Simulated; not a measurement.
# In2Bi2Ge2O4, r2SCAN: a self-consistent calculation at fixed positions

Program: an electronic-structure code (development build), plane waves with its own PAW datasets. The cell is a slab in vacuum. It was generated, and needn't be a real material.

## Input

Lengths are in Å, energies in eV and positions fractional. Keys for the starting density, mixing and convergence are left out.

```yaml
crystal:
  lattice:
    - [6.414596, 0.0, 0.0]
    - [-2.231566, 4.80385, 0.0]
    - [0.0, 0.0, 20.84831969]
  atoms:
    - { symbol: In, position: [0.758545, 0.371978, 0.4107594] }
    - { symbol: In, position: [0.240715, 0.631065, 0.54080593] }
    - { symbol: Bi, position: [0.186305, 0.074864, 0.40770672] }
    - { symbol: Bi, position: [0.804396, 0.929307, 0.53999956] }
    - { symbol: Ge, position: [0.519039, 0.755563, 0.40913311] }
    - { symbol: Ge, position: [0.50651, 0.299903, 0.53629382] }
    - { symbol: O, position: [0.992133, 0.724112, 0.46669449] }
    - { symbol: O, position: [0.995821, 0.273504, 0.59229328] }
    - { symbol: O, position: [0.985145, 0.232691, 0.46394759] }
    - { symbol: O, position: [0.015254, 0.75918, 0.58997074] }
kpoints:
  mp_grid: { grid: [3, 4, 1], shift: [0.0, 0.5, 0.0] }
magnetization:
  spin_polarized: false
scf:
  occupations: { method: fermi_dirac }
  lower_state_search: "off"
hamiltonian:
  pseudopotentials: { kind: paw }
  xc: r2scan
efield:
  axis: 3
  dipole_correction: true
basis:
  ecutwfc: 500
```

## Result

- Free energy: -46916.4303 eV per cell, -4691.6430 eV per atom (its zero depends on the PAW datasets)
- Energy extrapolated to zero smearing: -46916.3189 eV per cell
- Valence electrons: 108
- k-points at the start of the run: 6
- Spin: not polarised

Electrons near each atom are the smooth valence density's integral over a sphere (radii in Å: In 1.40, Bi 1.40, Ge 1.40, O 0.95). The spheres may overlap, only waves up to 11 Å⁻¹ are summed, and the values aren't ionic charges.

| Atom | Electrons |
|---|---|
| In 1 | 11.44 |
| In 2 | 11.43 |
| Bi 3 | 12.80 |
| Bi 4 | 12.91 |
| Ge 5 | 12.56 |
| Ge 6 | 12.50 |
| O 7 | 5.69 |
| O 8 | 5.60 |
| O 9 | 5.71 |
| O 10 | 5.54 |

Long-wave Fourier components of the smooth valence density, as its integral over the cell times exp(-iG·r), in electrons:

| h k l | d, Å | Re | Im |
|---|---|---|---|
| 0 0 1 | 20.848 | -96.7 | -8.35 |
| 0 0 2 | 10.424 | 66.9 | 11.6 |
| 0 0 3 | 6.949 | -29.6 | -7.67 |
| 1 0 0 | 5.817 | 7.94 | 2.66 |
| 1 0 1 | 5.604 | -6.34 | 3.45 |
| 1 0 -1 | 5.604 | -7.69 | -8.60 |
| 0 0 4 | 5.212 | -3.54 | -2.09 |
| 1 0 2 | 5.080 | 3.32 | -6.54 |
| 1 0 -2 | 5.080 | 5.87 | 11.1 |
| 1 -1 0 | 4.838 | 3.52 | 0.78 |
| 0 1 0 | 4.804 | 2.13 | 0.38 |
| 1 -1 1 | 4.712 | -5.23 | -1.89 |
| 1 -1 -1 | 4.712 | -1.15 | 0.04 |
| 0 1 1 | 4.681 | -2.37 | -2.66 |

This state isn't known to be the ground state.
